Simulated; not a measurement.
# NaErEu2, PBE: a self-consistent calculation at fixed positions

Program: an electronic-structure code (development build), plane waves with its own PAW datasets. The cell is a known structure type with other elements put in, at an estimated volume. It was generated, and needn't be a real material.

## Input

Lengths are in Å, energies in eV and positions fractional. Keys for the starting density, mixing and convergence are left out.

```yaml
crystal:
  lattice:
    - [4.280726, 0.0, 0.0]
    - [-2.140363, 3.707218, 0.0]
    - [-2.140363, 1.235739, 7.616492]
  atoms:
    - { symbol: Na, position: [0.0, 0.0, 0.0] }
    - { symbol: Er, position: [0.5, 0.5, 0.5] }
    - { symbol: Eu, position: [0.2401, 0.7599, 0.7203] }
    - { symbol: Eu, position: [0.7599, 0.2401, 0.2797] }
kpoints:
  mp_grid: { grid: [5, 5, 3], shift: [0.5, 0.5, 0.0] }
magnetization:
  spin_polarized: false
scf:
  occupations: { method: fermi_dirac }
  lower_state_search: "off"
hamiltonian:
  pseudopotentials: { kind: paw }
  xc: pbe
basis:
  ecutwfc: 420
```

## Result

- Free energy: -31089.9423 eV per cell, -7772.4856 eV per atom (its zero depends on the PAW datasets)
- Energy extrapolated to zero smearing: -31088.9318 eV per cell
- Valence electrons: 65
- k-points at the start of the run: 24
- Spin: not polarised

Electrons near each atom are the smooth valence density's integral over a sphere (radii in Å: Na 1.40, Er 1.40, Eu 1.40). The spheres may overlap, only waves up to 11 Å⁻¹ are summed, and the values aren't ionic charges.

| Atom | Electrons |
|---|---|
| Na 1 | 8.38 |
| Er 2 | 20.29 |
| Eu 3 | 14.85 |
| Eu 4 | 14.85 |

Long-wave Fourier components of the smooth valence density, as its integral over the cell times exp(-iG·r), in electrons:

| h k l | d, Å | Re | Im |
|---|---|---|---|
| 0 0 1 | 7.617 | -17.6 | 0.00 |
| 0 0 2 | 3.808 | 2.43 | 0.00 |
| 0 1 0 | 3.659 | -7.72 | 0.00 |
| 1 0 0 | 3.659 | -7.72 | 0.00 |
| 1 -1 -1 | 3.659 | -7.72 | 0.00 |
| 0 1 1 | 3.526 | 1.34 | 0.00 |
| 1 -1 0 | 3.526 | 1.34 | 0.00 |
| 1 0 -1 | 3.526 | 1.34 | 0.00 |
| 0 1 -1 | 3.110 | 40.6 | 0.00 |
| 1 -1 -2 | 3.110 | 40.6 | 0.00 |
| 1 0 1 | 3.110 | 40.6 | 0.00 |
| 0 1 2 | 2.879 | -1.88 | 0.00 |
| 1 0 -2 | 2.879 | -1.88 | 0.00 |
| 1 -1 1 | 2.879 | -1.88 | 0.00 |

This state isn't known to be the ground state.
